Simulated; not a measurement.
# BO4GeLi, r2SCAN with spin-orbit coupling: a self-consistent calculation at fixed positions

Program: an electronic-structure code (development build), plane waves with its own PAW datasets. The cell is strained, with displaced atoms. It was generated, and needn't be a real material.

## Input

Lengths are in Å, energies in eV and positions fractional. Keys for the starting density, mixing and convergence are left out.

```yaml
crystal:
  lattice:
    - [0.016309, 4.463924, -0.146689]
    - [4.42624, 0.016309, -0.069664]
    - [2.274672, 2.352554, -3.624708]
  atoms:
    - { symbol: B, position: [0.750693, 0.233639, 0.532558] }
    - { symbol: O, position: [0.424051, 0.280599, 0.760105] }
    - { symbol: O, position: [0.668166, 0.183041, 0.280355] }
    - { symbol: O, position: [0.832732, 0.961728, 0.722134] }
    - { symbol: O, position: [0.068587, 0.629467, 0.227285] }
    - { symbol: Ge, position: [0.976765, 0.950422, 0.05006] }
    - { symbol: Li, position: [0.488264, 0.513887, 0.987697] }
kpoints:
  mp_grid: { grid: [5, 5, 5], shift: [0.0, 0.5, 0.0] }
magnetization:
  noncollinear: true
  spin_orbit: true
scf:
  occupations: { method: gaussian, width: 0.0204 }
hamiltonian:
  pseudopotentials: { kind: paw_fr }
  xc: r2scan
basis:
  ecutwfc: 500
```

## Result

- Free energy: -6937.9849 eV per cell, -991.1407 eV per atom (its zero depends on the PAW datasets)
- Energy extrapolated to zero smearing: -6937.9849 eV per cell
- Valence electrons: 44
- k-points at the start of the run: 63
- Spin: spinor wavefunctions, with every site's spin moment under 0.01 μB

Electrons near each atom are the smooth valence density's integral over a sphere (radii in Å: B 1.15, O 0.95, Ge 1.40, Li 1.40). The spheres may overlap, only waves up to 11 Å⁻¹ are summed, and the values aren't ionic charges.

| Atom | Electrons |
|---|---|
| B 1 | 5.31 |
| O 2 | 5.97 |
| O 3 | 5.77 |
| O 4 | 5.99 |
| O 5 | 6.19 |
| Ge 6 | 15.28 |
| Li 7 | 3.91 |

Long-wave Fourier components of the smooth valence density, as the integral over the cell of the density times exp(-iG·r), in electrons:

| h k l | d, Å | Re | Im |
|---|---|---|---|
| 1 0 1 | 3.878 | 8.68 | -9.89 |
| 0 1 1 | 3.796 | 9.64 | 7.66 |
| 0 1 0 | 3.692 | 10.6 | -2.78 |
| 1 0 0 | 3.657 | 8.29 | 7.08 |
| 0 0 1 | 3.510 | 9.58 | -2.61 |
| 1 1 1 | 3.149 | 8.35 | -0.25 |
| 1 -1 0 | 3.131 | 7.31 | -3.64 |
| 1 1 2 | 2.427 | 10.5 | -14.4 |
| 1 -1 1 | 2.364 | 7.91 | 7.59 |
| 1 -1 -1 | 2.309 | 11.7 | -11.1 |
| 1 1 0 | 2.269 | 10.4 | 16.9 |
| 2 0 1 | 2.228 | -0.19 | -0.37 |
| 0 2 1 | 2.212 | 0.48 | 4.36 |
| 1 0 2 | 2.129 | 5.17 | -8.48 |

This state isn't known to be the ground state.
